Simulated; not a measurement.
# InK2Cl6Be, r2SCANh: a self-consistent calculation at fixed positions

Program: an electronic-structure code (development build), plane waves with its own PAW datasets. The cell is a known structure type with other elements put in, at an estimated volume. It was generated, and needn't be a real material.

## Input

Lengths are in Å, energies in eV and positions fractional. Keys for the starting density, mixing and convergence are left out.

```yaml
crystal:
  lattice:
    - [0.0, 5.173823, 5.173823]
    - [5.173823, 0.0, 5.173823]
    - [5.173823, 5.173823, 0.0]
  atoms:
    - { symbol: In, position: [0.5, 0.5, 0.5] }
    - { symbol: K, position: [0.25, 0.25, 0.25] }
    - { symbol: K, position: [0.75, 0.75, 0.75] }
    - { symbol: Cl, position: [0.73859, 0.26141, 0.26141] }
    - { symbol: Cl, position: [0.26141, 0.73859, 0.26141] }
    - { symbol: Cl, position: [0.26141, 0.73859, 0.73859] }
    - { symbol: Cl, position: [0.73859, 0.26141, 0.73859] }
    - { symbol: Cl, position: [0.26141, 0.26141, 0.73859] }
    - { symbol: Cl, position: [0.73859, 0.73859, 0.26141] }
    - { symbol: Be, position: [0.0, 0.0, 0.0] }
kpoints:
  mp_grid: { grid: [2, 2, 2], shift: [0, 0, 0] }
magnetization:
  spin_polarized: false
scf:
  occupations: { method: cold, width: 0.2275 }
hamiltonian:
  pseudopotentials: { kind: paw }
  xc: r2scanh
basis:
  ecutwfc: 500
```

## Result

The hybrid ran on the mesh above. Its free energy and density were then corrected to a 3×3×3 mesh, by adding the change that an r2SCAN run showed between the two meshes.

- Free energy: -15304.4444 eV per cell, -1530.4444 eV per atom (its zero depends on the PAW datasets)
- Valence electrons: 75
- k-points at the start of the run: 3
- Spin: not polarised

Electrons near each atom are the smooth valence density's integral over a sphere (radii in Å: In 1.40, K 1.40, Cl 1.28, Be 1.31). The spheres may overlap, only waves up to 11 Å⁻¹ are summed, and the values aren't ionic charges.

| Atom | Electrons |
|---|---|
| In 1 | 11.54 |
| K 2 | 7.77 |
| K 3 | 7.77 |
| Cl 4 | 6.24 |
| Cl 5 | 6.24 |
| Cl 6 | 6.24 |
| Cl 7 | 6.24 |
| Cl 8 | 6.24 |
| Cl 9 | 6.24 |
| Be 10 | 0.98 |

Long-wave Fourier components of the smooth valence density, as its integral over the cell times exp(-iG·r), in electrons:

| h k l | d, Å | Re | Im |
|---|---|---|---|
| 0 0 1 | 5.974 | -12.2 | 0.00 |
| 0 1 0 | 5.974 | -12.2 | 0.00 |
| 1 0 0 | 5.974 | -12.2 | 0.00 |
| 1 1 1 | 5.974 | -12.2 | 0.00 |
| 0 1 1 | 5.174 | 8.76 | 0.00 |
| 1 0 1 | 5.174 | 8.76 | 0.00 |
| 1 1 0 | 5.174 | 8.76 | 0.00 |
| 0 1 -1 | 3.658 | 12.1 | 0.00 |
| 1 0 -1 | 3.658 | 12.1 | 0.00 |
| 1 1 2 | 3.658 | 12.1 | 0.00 |
| 1 2 1 | 3.658 | 12.1 | 0.00 |
| 1 -1 0 | 3.658 | 12.1 | 0.00 |
| 2 1 1 | 3.658 | 12.1 | 0.00 |
| 0 1 2 | 3.120 | -6.84 | 0.00 |

This state isn't known to be the ground state.
